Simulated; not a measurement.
# La4Ce2Pt2O12, r2SCAN: a self-consistent calculation at fixed positions

Program: an electronic-structure code (development build), plane waves with its own PAW datasets. The cell is disordered. It was generated, and needn't be a real material.

## Input

Lengths are in Å, energies in eV and positions fractional. Keys for the starting density, mixing and convergence are left out.

```yaml
crystal:
  lattice:
    - [6.4407, -0.640318, 0.68971]
    - [-1.875057, 7.706492, 0.466908]
    - [-1.41049, 0.913157, 6.112443]
  atoms:
    - { symbol: La, position: [0.131455, 0.270798, 0.875469] }
    - { symbol: La, position: [0.683915, 0.165869, 0.158391] }
    - { symbol: La, position: [0.322739, 0.79151, 0.42554] }
    - { symbol: La, position: [0.658009, 0.303234, 0.613741] }
    - { symbol: Ce, position: [0.286001, 0.905399, 0.885968], spin: 1.0 }
    - { symbol: Ce, position: [0.151489, 0.146684, 0.41691], spin: 1.0 }
    - { symbol: Pt, position: [0.825397, 0.655415, 0.225281] }
    - { symbol: Pt, position: [0.469883, 0.622722, 0.856495] }
    - { symbol: O, position: [0.965063, 0.920256, 0.048142] }
    - { symbol: O, position: [0.684536, 0.840484, 0.281478] }
    - { symbol: O, position: [0.697661, 0.490322, 0.994192] }
    - { symbol: O, position: [0.488673, 0.713114, 0.141247] }
    - { symbol: O, position: [0.424572, 0.500186, 0.283513] }
    - { symbol: O, position: [0.916233, 0.474986, 0.902398] }
    - { symbol: O, position: [0.718977, 0.873479, 0.878296] }
    - { symbol: O, position: [0.7693, 0.980598, 0.581992] }
    - { symbol: O, position: [0.287605, 0.457494, 0.503222] }
    - { symbol: O, position: [0.433873, 0.345233, 0.157784] }
    - { symbol: O, position: [0.005014, 0.509542, 0.451099] }
    - { symbol: O, position: [0.700914, 0.761791, 0.569626] }
kpoints:
  mp_grid: { grid: [3, 3, 3], shift: [0.0, 0.0, 0.5] }
magnetization:
  spin_polarized: true
scf:
  occupations: { method: gaussian, width: 0.0536 }
hamiltonian:
  pseudopotentials: { kind: paw }
  xc: r2scan
basis:
  ecutwfc: 500
```

## Result

- Free energy: -70107.6509 eV per cell, -3505.3825 eV per atom (its zero depends on the PAW datasets)
- Energy extrapolated to zero smearing: -70107.6442 eV per cell
- Valence electrons: 176
- k-points at the start of the run: 14
- Spin: collinear
- Total spin moment of the cell: about 1.9 μB

Electrons near each atom are the smooth valence density's integral over a sphere (radii in Å: La 1.40, Ce 1.40, Pt 1.40, O 0.95). The spheres may overlap, only waves up to 11 Å⁻¹ are summed, and the values aren't ionic charges. The spin moments are the program's own, from other spheres that don't overlap.

| Atom | Electrons | Spin moment, μB |
|---|---|---|
| La 1 | 8.33 | 0.04 |
| La 2 | 8.38 | 0.07 |
| La 3 | 8.33 | 0.11 |
| La 4 | 8.26 | 0.12 |
| Ce 5 | 9.50 | 1.05 |
| Ce 6 | 9.51 | 1.02 |
| Pt 7 | 17.10 | -0.39 |
| Pt 8 | 17.22 | -0.08 |
| O 9 | 5.58 | -0.11 |
| O 10 | 5.64 | -0.12 |
| O 11 | 5.62 | -0.01 |
| O 12 | 5.69 | 0.04 |
| O 13 | 5.54 | 0.08 |
| O 14 | 5.53 | 0.03 |
| O 15 | 5.46 | -0.69 |
| O 16 | 5.51 | -0.27 |
| O 17 | 5.58 | 0.02 |
| O 18 | 5.65 | 0.01 |
| O 19 | 5.59 | -0.04 |
| O 20 | 5.47 | -0.54 |

Long-wave Fourier components of the smooth valence density, as its integral over the cell times exp(-iG·r), in electrons:

| h k l | d, Å | Re | Im |
|---|---|---|---|
| 0 1 0 | 7.336 | -18.6 | 22.7 |
| 1 0 0 | 6.151 | -17.9 | 15.3 |
| 0 0 1 | 6.130 | 10.9 | -11.8 |
| 1 -1 0 | 5.623 | 24.8 | 12.4 |
| 0 1 1 | 5.314 | 1.60 | 11.3 |
| 1 -1 -1 | 4.690 | 21.3 | 1.88 |
| 1 0 -1 | 4.470 | -16.2 | 10.6 |
| 0 1 -1 | 4.265 | -9.75 | 3.24 |
| 1 0 1 | 4.224 | 2.32 | 3.77 |
| 1 1 0 | 4.138 | -3.66 | -12.3 |
| 1 -1 1 | 3.752 | -7.33 | -14.9 |
| 1 -2 0 | 3.676 | 6.88 | -4.24 |
| 0 2 0 | 3.668 | -2.43 | -0.62 |
| 1 -2 -1 | 3.579 | -18.6 | -20.6 |

This state isn't known to be the ground state. An open f shell has many self-consistent states, and a run often ends in a higher one.
